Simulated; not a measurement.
# ZnOBr2, PBE: a self-consistent calculation at fixed positions

Program: an electronic-structure code (development build), plane waves with its own PAW datasets. The system is an isolated atom, molecule or cluster in a periodic box.

## Input

Lengths are in Å, energies in eV and positions fractional. Keys for the starting density, mixing and convergence are left out.

```yaml
crystal:
  lattice:
    - [13.827416, 0.0, 0.0]
    - [0.0, 13.827416, 0.0]
    - [0.0, 0.0, 13.827416]
  atoms:
    - { symbol: Zn, position: [0.5, 0.5, 0.5] }
    - { symbol: O, position: [0.624610626, 0.5, 0.5] }
    - { symbol: Br, position: [0.410692821, 0.654684571, 0.5] }
    - { symbol: Br, position: [0.410692821, 0.345315429, 0.5] }
kpoints:
  mp_grid: { grid: [1, 1, 1], shift: [0.0, 0.0, 0.0] }
magnetization:
  spin_polarized: false
scf:
  occupations: { method: fermi_dirac }
  lower_state_search: "off"
hamiltonian:
  pseudopotentials: { kind: paw }
  xc: pbe
basis:
  ecutwfc: 420
```

## Result

- Free energy: -9449.2288 eV per cell, -2362.3072 eV per atom (its zero depends on the PAW datasets)
- Energy extrapolated to zero smearing: -9449.0065 eV per cell
- Valence electrons: 32
- k-points at the start of the run: 1
- Spin: not polarised

Electrons near each atom are the smooth valence density's integral over a sphere (radii in Å: Zn 1.40, O 0.95, Br 1.40). The spheres may overlap, only waves up to 11 Å⁻¹ are summed, and the values aren't ionic charges.

| Atom | Electrons |
|---|---|
| Zn 1 | 11.70 |
| O 2 | 5.38 |
| Br 3 | 5.90 |
| Br 4 | 5.90 |

Long-wave Fourier components of the smooth valence density, as its integral over the cell times exp(-iG·r), in electrons:

| h k l | d, Å | Re | Im |
|---|---|---|---|
| 0 0 1 | 13.827 | -31.0 | 0.00 |
| 0 1 0 | 13.827 | -25.2 | 0.00 |
| 1 0 0 | 13.827 | -27.2 | -2.85 |
| 0 1 1 | 9.777 | 24.5 | 0.00 |
| 0 1 -1 | 9.777 | 24.5 | 0.00 |
| 1 0 1 | 9.777 | 26.4 | 2.62 |
| 1 0 -1 | 9.777 | 26.4 | 2.62 |
| 1 1 0 | 9.777 | 21.6 | -0.34 |
| 1 -1 0 | 9.777 | 21.6 | -0.34 |
| 1 1 1 | 7.983 | -21.1 | 0.43 |
| 1 1 -1 | 7.983 | -21.1 | 0.43 |
| 1 -1 1 | 7.983 | -21.1 | 0.43 |
| 1 -1 -1 | 7.983 | -21.1 | 0.43 |
| 0 0 2 | 6.914 | 28.4 | 0.00 |

This state isn't known to be the ground state.
